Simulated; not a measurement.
# S2CuAl, HSE06: a self-consistent calculation at fixed positions

Program: an electronic-structure code (development build), plane waves with its own PAW datasets. The cell is a known structure type with other elements put in, then strained and with its atoms displaced. It was generated, and needn't be a real material.

## Input

Lengths are in Å, energies in eV and positions fractional. Keys for the starting density, mixing and convergence are left out.

```yaml
crystal:
  lattice:
    - [1.658101, 2.889539, -0.007856]
    - [-1.766383, 2.952055, 0.001128]
    - [0.020023, -1.954144, 6.102165]
  atoms:
    - { symbol: S, position: [0.741998, 0.771307, 0.217799] }
    - { symbol: S, position: [0.260492, 0.237098, 0.760086] }
    - { symbol: Cu, position: [0.798959, 0.865795, 0.556485], spin: 1.0 }
    - { symbol: Al, position: [0.967791, 0.98985, 0.997054] }
kpoints:
  mp_grid: { grid: [4, 4, 2], shift: [0, 0, 0] }
magnetization:
  spin_polarized: true
scf:
  occupations: { method: cold, width: 0.2685 }
hamiltonian:
  pseudopotentials: { kind: paw }
  xc: hse06
basis:
  ecutwfc: 420
```

## Result

The hybrid ran on the mesh above. Its free energy and density were then corrected to a 6×6×3 mesh, by adding the change that a PBE run showed between the two meshes.

- Free energy: -8969.9747 eV per cell, -2242.4937 eV per atom (its zero depends on the PAW datasets)
- Valence electrons: 34
- k-points at the start of the run: 20
- Spin: collinear, with every site's spin moment under 0.01 μB

Electrons near each atom are the smooth valence density's integral over a sphere (radii in Å: S 1.32, Cu 1.40, Al 1.40). The spheres may overlap, only waves up to 11 Å⁻¹ are summed, and the values aren't ionic charges.

| Atom | Electrons |
|---|---|
| S 1 | 5.70 |
| S 2 | 5.71 |
| Cu 3 | 19.03 |
| Al 4 | 2.47 |

Long-wave Fourier components of the smooth valence density, as the integral over the cell of the density times exp(-iG·r), in electrons:

| h k l | d, Å | Re | Im |
|---|---|---|---|
| 0 0 1 | 6.100 | -13.3 | 6.20 |
| 0 0 2 | 3.050 | 6.41 | -10.3 |
| 0 1 0 | 2.963 | 10.7 | 10.9 |
| 1 1 -1 | 2.884 | 10.6 | -8.83 |
| 1 0 0 | 2.868 | 4.36 | 13.7 |
| 0 1 -1 | 2.849 | -9.54 | -12.8 |
| 1 1 0 | 2.779 | -11.5 | 12.4 |
| 1 0 -1 | 2.775 | -3.62 | -13.6 |
| 0 1 1 | 2.513 | -8.02 | -6.09 |
| 1 1 -2 | 2.464 | -9.22 | 3.69 |
| 1 0 1 | 2.447 | -4.69 | -10.2 |
| 0 1 -2 | 2.317 | -0.93 | 12.9 |
| 1 0 -2 | 2.282 | -5.62 | 11.7 |
| 1 1 1 | 2.280 | 1.94 | -12.4 |

This state isn't known to be the ground state.
